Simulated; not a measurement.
# S8As4Na3, LDA: a self-consistent calculation at fixed positions

Program: an electronic-structure code (development build), plane waves with its own PAW datasets. The system is an isolated atom, molecule or cluster in a periodic box.

## Input

Lengths are in Å, energies in eV and positions fractional. Keys for the starting density, mixing and convergence are left out.

```yaml
crystal:
  lattice:
    - [18.42078, 0.0, 0.0]
    - [0.0, 19.450369, 0.0]
    - [0.0, 0.0, 17.656288]
  atoms:
    - { symbol: S, position: [0.503380997, 0.475184602, 0.518193661] }
    - { symbol: As, position: [0.612965819, 0.512520859, 0.545644664] }
    - { symbol: S, position: [0.678079036, 0.446716594, 0.480488944] }
    - { symbol: As, position: [0.478168017, 0.515771658, 0.402710674] }
    - { symbol: S, position: [0.528872675, 0.441470419, 0.335859681] }
    - { symbol: S, position: [0.617049596, 0.462172874, 0.656912542] }
    - { symbol: As, position: [0.537868595, 0.375799282, 0.654142317] }
    - { symbol: S, position: [0.589935412, 0.304880361, 0.587298654] }
    - { symbol: S, position: [0.557320224, 0.596581284, 0.406578469] }
    - { symbol: Na, position: [0.41372366, 0.538688319, 0.629437506] }
    - { symbol: Na, position: [0.570183723, 0.358879904, 0.449248115] }
    - { symbol: Na, position: [0.661970776, 0.500371539, 0.338545257] }
    - { symbol: S, position: [0.370665319, 0.623176201, 0.517206783] }
    - { symbol: As, position: [0.321920964, 0.695119639, 0.583175332] }
    - { symbol: S, position: [0.524480829, 0.632242514, 0.664140319] }
kpoints:
  mp_grid: { grid: [1, 1, 1], shift: [0.0, 0.0, 0.0] }
magnetization:
  spin_polarized: false
scf:
  occupations: { method: fermi_dirac, width: 0.0112 }
  lower_state_search: "off"
hamiltonian:
  pseudopotentials: { kind: paw }
  xc: lda
total_charge: 1
basis:
  ecutwfc: 420
```

## Result

- Free energy: -30441.4467 eV per cell, -2029.4298 eV per atom (its zero depends on the PAW datasets)
- Energy extrapolated to zero smearing: -30441.4333 eV per cell
- Valence electrons: 134
- k-points at the start of the run: 1
- Spin: not polarised

Electrons near each atom are the smooth valence density's integral over a sphere (radii in Å: S 1.32, As 1.40, Na 1.40). The spheres may overlap, only waves up to 11 Å⁻¹ are summed, and the values aren't ionic charges.

| Atom | Electrons |
|---|---|
| S 1 | 5.48 |
| As 2 | 14.42 |
| S 3 | 5.36 |
| As 4 | 14.49 |
| S 5 | 5.40 |
| S 6 | 5.36 |
| As 7 | 14.18 |
| S 8 | 5.33 |
| S 9 | 5.24 |
| Na 10 | 8.23 |
| Na 11 | 8.32 |
| Na 12 | 8.22 |
| S 13 | 5.27 |
| As 14 | 13.90 |
| S 15 | 4.83 |

Long-wave Fourier components of the smooth valence density, as its integral over the cell times exp(-iG·r), in electrons:

| h k l | d, Å | Re | Im |
|---|---|---|---|
| 0 1 0 | 19.450 | -105 | 1.38 |
| 1 0 0 | 18.421 | -105 | 17.0 |
| 0 0 1 | 17.656 | -103 | 16.6 |
| 1 1 0 | 13.375 | 109 | -15.9 |
| 1 -1 0 | 13.375 | 59.7 | -26.1 |
| 0 1 1 | 13.073 | 78.3 | -9.00 |
| 0 1 -1 | 13.073 | 81.7 | 2.93 |
| 1 0 1 | 12.747 | 87.2 | -23.8 |
| 1 0 -1 | 12.747 | 72.1 | 1.31 |
| 1 1 1 | 10.661 | -91.1 | 27.2 |
| 1 1 -1 | 10.661 | -78.3 | -2.20 |
| 1 -1 1 | 10.661 | -45.8 | 13.3 |
| 1 -1 -1 | 10.661 | -40.0 | 22.3 |
| 0 2 0 | 9.725 | 47.5 | 3.12 |

This state isn't known to be the ground state.
